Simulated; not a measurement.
# CoO3Ca2, PBE +U: a self-consistent calculation at fixed positions

Program: an electronic-structure code (development build), plane waves with its own PAW datasets. The cell is strained, with displaced atoms. It was generated, and needn't be a real material.

## Input

Lengths are in Å, energies in eV and positions fractional. Keys for the starting density, mixing and convergence are left out.

```yaml
crystal:
  lattice:
    - [2.309313, 2.262183, -0.049883]
    - [2.319371, -2.27285, -0.027453]
    - [1.641923, 0.049434, -10.551841]
  atoms:
    - { symbol: Co, position: [0.741668, 0.650001, 0.498081], spin: 3.0 }
    - { symbol: O, position: [0.117651, 0.18344, 0.513261], spin: 0.0 }
    - { symbol: O, position: [0.842264, 0.80148, 0.336193], spin: 0.0 }
    - { symbol: Ca, position: [0.306116, 0.355625, 0.276898], spin: 0.0 }
    - { symbol: Ca, position: [0.174125, 0.19906, 0.733009], spin: 0.0 }
    - { symbol: O, position: [0.753675, 0.703494, 0.672132], spin: 0.0 }
kpoints:
  mp_grid: { grid: [6, 6, 2], shift: [0.5, 0.5, 0.5] }
magnetization:
  spin_polarized: true
scf:
  occupations: { method: fermi_dirac }
  lower_state_search: "off"
hamiltonian:
  pseudopotentials: { kind: paw }
  xc: pbe
  hubbard:
    projectors: all-electron-ortho-atomic
    sites: [{ species: Co, l: d, u_eff: 2.28 }]
basis:
  ecutwfc: 420
```

## Result

- Free energy: -10463.3951 eV per cell, -1743.8992 eV per atom (its zero depends on the PAW datasets)
- Energy extrapolated to zero smearing: -10463.3657 eV per cell
- Valence electrons: 55
- k-points at the start of the run: 36
- Spin: collinear
- Total spin moment of the cell: about 2.5 μB

Electrons near each atom are the smooth valence density's integral over a sphere (radii in Å: Co 1.39, O 0.95, Ca 1.40). The spheres may overlap, only waves up to 11 Å⁻¹ are summed, and the values aren't ionic charges. The spin moments are the program's own, from other spheres that don't overlap.

| Atom | Electrons | Spin moment, μB |
|---|---|---|
| Co 1 | 17.30 | 1.95 |
| O 2 | 5.60 | 0.11 |
| O 3 | 5.78 | 0.03 |
| Ca 4 | 8.65 | 0.00 |
| Ca 5 | 8.66 | 0.00 |
| O 6 | 5.69 | 0.01 |

Eigenvalues of the Hubbard occupation matrices (spin up; spin down):

- Co 1 3d: 0.80 0.98 0.98 0.99 1.00; 0.14 0.16 0.30 0.96 0.98

Long-wave Fourier components of the smooth valence density, as its integral over the cell times exp(-iG·r), in electrons:

| h k l | d, Å | Re | Im |
|---|---|---|---|
| 0 0 1 | 10.523 | -30.8 | 0.55 |
| 0 0 2 | 5.261 | -0.29 | 0.64 |
| 0 0 3 | 3.507 | -2.78 | -0.62 |
| 0 1 0 | 3.226 | -7.35 | 4.81 |
| 1 0 0 | 3.206 | 6.18 | 7.47 |
| 0 1 1 | 3.187 | 7.27 | -5.90 |
| 1 0 1 | 3.182 | -4.72 | -9.44 |
| 0 1 -1 | 2.991 | 4.49 | -11.8 |
| 1 0 -1 | 2.964 | -3.35 | -14.5 |
| 1 0 2 | 2.907 | 0.99 | 14.9 |
| 0 1 2 | 2.900 | -4.66 | 11.0 |
| 0 0 4 | 2.631 | 20.4 | -1.44 |
| 0 1 -2 | 2.621 | -3.04 | 9.68 |
| 1 0 -2 | 2.596 | 0.37 | 13.3 |

This state isn't known to be the ground state.
